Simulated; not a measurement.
# MgGeCu, HSE06: a self-consistent calculation at fixed positions

Program: an electronic-structure code (development build), plane waves with its own PAW datasets. The cell is a known structure type with other elements put in, then strained and with its atoms displaced. It was generated, and needn't be a real material.

## Input

Lengths are in Å, energies in eV and positions fractional. Keys for the starting density, mixing and convergence are left out.

```yaml
crystal:
  lattice:
    - [0.016615, 2.855293, 2.879195]
    - [2.900452, -0.094214, 2.990024]
    - [2.882645, 2.948314, -0.076407]
  atoms:
    - { symbol: Mg, position: [0.505135, 0.492514, 0.517129] }
    - { symbol: Ge, position: [0.258076, 0.264786, 0.239231] }
    - { symbol: Cu, position: [0.021658, 0.980094, 0.0296], spin: 0.7 }
  symmetry: { detect: false, time_reversal: true }
kpoints:
  mp_grid: { grid: [3, 3, 3], shift: [0, 0, 0] }
magnetization:
  spin_polarized: true
scf:
  occupations: { method: fermi_dirac, width: 0.014 }
hamiltonian:
  pseudopotentials: { kind: paw }
  xc: hse06
basis:
  ecutwfc: 420
```

## Result

The hybrid ran on the mesh above. Its free energy and density were then corrected to a 5×5×5 mesh, by adding the change that a PBE run showed between the two meshes.

- Free energy: -12844.0127 eV per cell, -4281.3376 eV per atom (its zero depends on the PAW datasets)
- Valence electrons: 43
- k-points at the start of the run: 14
- Spin: collinear
- Total spin moment of the cell: about 0.0 μB

Electrons near each atom are the smooth valence density's integral over a sphere (radii in Å: Mg 1.40, Ge 1.40, Cu 1.40). The spheres may overlap, only waves up to 11 Å⁻¹ are summed, and the values aren't ionic charges. The spin moments are the program's own, from other spheres that don't overlap.

| Atom | Electrons | Spin moment, μB |
|---|---|---|
| Mg 1 | 9.20 | 0.01 |
| Ge 2 | 13.23 | 0.04 |
| Cu 3 | 18.62 | 0.02 |

Long-wave Fourier components of the smooth valence density, as its integral over the cell times exp(-iG·r), in electrons:

| h k l | d, Å | Re | Im |
|---|---|---|---|
| 0 1 0 | 3.471 | 6.87 | -8.86 |
| 0 0 1 | 3.443 | 8.44 | -12.5 |
| 1 1 1 | 3.329 | 8.37 | 7.90 |
| 1 0 0 | 3.304 | 7.18 | -12.0 |
| 1 1 0 | 2.968 | 12.0 | 1.33 |
| 1 0 1 | 2.945 | 11.1 | -5.73 |
| 0 1 1 | 2.883 | 11.8 | -1.05 |
| 0 1 -1 | 2.160 | 25.0 | 3.40 |
| 1 2 1 | 2.080 | 25.0 | -2.38 |
| 1 1 2 | 2.060 | 24.0 | -5.60 |
| 1 -1 0 | 2.060 | 24.5 | -3.16 |
| 1 0 -1 | 2.056 | 24.8 | 0.15 |
| 2 1 1 | 2.027 | 23.9 | -5.42 |
| 1 2 0 | 1.821 | 6.65 | 7.35 |

This state isn't known to be the ground state.
